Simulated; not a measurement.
# Yb4Ir4Ru4, PBE: a self-consistent calculation at fixed positions

Program: an electronic-structure code (development build), plane waves with its own PAW datasets. The cell is a known structure type with other elements put in, then strained and with its atoms displaced. It was generated, and needn't be a real material.

## Input

Lengths are in Å, energies in eV and positions fractional. Keys for the starting density, mixing and convergence are left out.

```yaml
crystal:
  lattice:
    - [6.794966, 0.021308, 0.001765]
    - [0.013004, 4.085571, 0.00892]
    - [0.002061, 0.017064, 7.773494]
  atoms:
    - { symbol: Yb, position: [0.023967, 0.249696, 0.655615] }
    - { symbol: Yb, position: [0.494423, 0.71458, 0.170018] }
    - { symbol: Yb, position: [0.528204, 0.299297, 0.831606] }
    - { symbol: Yb, position: [0.967929, 0.776493, 0.2846] }
    - { symbol: Ir, position: [0.234894, 0.258487, 0.374678] }
    - { symbol: Ir, position: [0.262379, 0.755934, 0.881014] }
    - { symbol: Ir, position: [0.795872, 0.246688, 0.11681] }
    - { symbol: Ir, position: [0.754251, 0.783727, 0.63628] }
    - { symbol: Ru, position: [0.142848, 0.202023, 0.058494] }
    - { symbol: Ru, position: [0.371638, 0.729714, 0.572027] }
    - { symbol: Ru, position: [0.643879, 0.225516, 0.44768] }
    - { symbol: Ru, position: [0.869134, 0.752221, 0.955111] }
kpoints:
  mp_grid: { grid: [3, 5, 3], shift: [0.5, 0.5, 0.0] }
magnetization:
  spin_polarized: false
scf:
  occupations: { method: fermi_dirac }
  lower_state_search: "off"
hamiltonian:
  pseudopotentials: { kind: paw }
  xc: pbe
basis:
  ecutwfc: 420
```

## Result

- Free energy: -126435.7040 eV per cell, -10536.3087 eV per atom (its zero depends on the PAW datasets)
- Energy extrapolated to zero smearing: -126435.3413 eV per cell
- Valence electrons: 228
- k-points at the start of the run: 23
- Spin: not polarised

Electrons near each atom are the smooth valence density's integral over a sphere (radii in Å: Yb 1.40, Ir 1.40, Ru 1.40). The spheres may overlap, only waves up to 11 Å⁻¹ are summed, and the values aren't ionic charges.

| Atom | Electrons |
|---|---|
| Yb 1 | 22.28 |
| Yb 2 | 22.20 |
| Yb 3 | 22.30 |
| Yb 4 | 22.44 |
| Ir 5 | 16.08 |
| Ir 6 | 16.22 |
| Ir 7 | 16.42 |
| Ir 8 | 16.14 |
| Ru 9 | 15.45 |
| Ru 10 | 15.12 |
| Ru 11 | 15.11 |
| Ru 12 | 15.43 |

Long-wave Fourier components of the smooth valence density, as its integral over the cell times exp(-iG·r), in electrons:

| h k l | d, Å | Re | Im |
|---|---|---|---|
| 0 0 1 | 7.773 | 6.89 | -2.03 |
| 1 0 0 | 6.795 | 4.56 | 3.89 |
| 1 0 1 | 5.117 | -0.29 | -7.31 |
| 1 0 -1 | 5.115 | -4.18 | 9.47 |
| 0 1 0 | 4.085 | -0.07 | 0.50 |
| 0 0 2 | 3.887 | -8.37 | -12.8 |
| 0 1 1 | 3.623 | 12.1 | 4.17 |
| 0 1 -1 | 3.610 | -18.2 | 12.4 |
| 1 1 0 | 3.511 | 11.7 | -3.38 |
| 1 -1 0 | 3.492 | 17.0 | 8.33 |
| 2 0 0 | 3.397 | 18.6 | 3.65 |
| 1 0 2 | 3.374 | 13.3 | -13.3 |
| 1 0 -2 | 3.373 | -17.8 | 8.44 |
| 1 1 1 | 3.205 | 10.5 | 1.21 |

This state isn't known to be the ground state.
